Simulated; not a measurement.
# Pt4In4Sr4, RPBE with spin-orbit coupling: a self-consistent calculation at fixed positions

Program: an electronic-structure code (development build), plane waves with its own PAW datasets. The cell is a known structure type with other elements put in, at an estimated volume. It was generated, and needn't be a real material.

## Input

Lengths are in Å, energies in eV and positions fractional. Keys for the starting density, mixing and convergence are left out.

```yaml
crystal:
  lattice:
    - [7.718054, 0.0, 0.0]
    - [0.0, 4.754497, 0.0]
    - [0.0, 0.0, 8.076404]
  atoms:
    - { symbol: Pt, position: [0.29831, 0.25, 0.39391] }
    - { symbol: Pt, position: [0.20169, 0.75, 0.89391] }
    - { symbol: Pt, position: [0.79831, 0.25, 0.10609] }
    - { symbol: Pt, position: [0.70169, 0.75, 0.60609] }
    - { symbol: In, position: [0.16234, 0.25, 0.07482] }
    - { symbol: In, position: [0.33766, 0.75, 0.57482] }
    - { symbol: In, position: [0.66234, 0.25, 0.42518] }
    - { symbol: In, position: [0.83766, 0.75, 0.92518] }
    - { symbol: Sr, position: [0.0183, 0.25, 0.68232] }
    - { symbol: Sr, position: [0.4817, 0.75, 0.18232] }
    - { symbol: Sr, position: [0.5183, 0.25, 0.81768] }
    - { symbol: Sr, position: [0.9817, 0.75, 0.31768] }
kpoints:
  mp_grid: { grid: [3, 4, 3], shift: [0.5, 0.5, 0.5] }
magnetization:
  noncollinear: true
  spin_orbit: true
scf:
  occupations: { method: fermi_dirac, width: 0.0784 }
hamiltonian:
  pseudopotentials: { kind: paw_fr }
  xc: rpbe
basis:
  ecutwfc: 420
```

## Result

- Free energy: -86933.0513 eV per cell, -7244.4209 eV per atom (its zero depends on the PAW datasets)
- Energy extrapolated to zero smearing: -86932.9760 eV per cell
- Valence electrons: 164
- k-points at the start of the run: 8
- Spin: spinor wavefunctions, with every site's spin moment under 0.01 μB

Electrons near each atom are the smooth valence density's integral over a sphere (radii in Å: Pt 1.40, In 1.40, Sr 1.40). The spheres may overlap, only waves up to 11 Å⁻¹ are summed, and the values aren't ionic charges.

| Atom | Electrons |
|---|---|
| Pt 1 | 16.95 |
| Pt 2 | 16.95 |
| Pt 3 | 16.95 |
| Pt 4 | 16.95 |
| In 5 | 11.55 |
| In 6 | 11.55 |
| In 7 | 11.55 |
| In 8 | 11.55 |
| Sr 9 | 8.07 |
| Sr 10 | 8.07 |
| Sr 11 | 8.07 |
| Sr 12 | 8.07 |

Long-wave Fourier components of the smooth valence density, as its integral over the cell times exp(-iG·r), in electrons:

| h k l | d, Å | Re | Im |
|---|---|---|---|
| 1 0 1 | 5.580 | 22.4 | 0.00 |
| 1 0 -1 | 5.580 | 22.4 | 0.00 |
| 0 1 1 | 4.097 | -28.2 | 0.00 |
| 0 1 -1 | 4.097 | 28.2 | 0.00 |
| 0 0 2 | 4.038 | 18.4 | 0.00 |
| 2 0 0 | 3.859 | -36.9 | 0.00 |
| 1 1 1 | 3.619 | 12.5 | 0.00 |
| 1 1 -1 | 3.619 | 12.5 | 0.00 |
| 1 -1 1 | 3.619 | -12.5 | 0.00 |
| 1 -1 -1 | 3.619 | -12.5 | 0.00 |
| 1 0 2 | 3.578 | 20.9 | 0.00 |
| 1 0 -2 | 3.578 | -20.9 | 0.00 |
| 2 0 1 | 3.482 | 8.13 | 0.00 |
| 2 0 -1 | 3.482 | -8.13 | 0.00 |

This state isn't known to be the ground state.
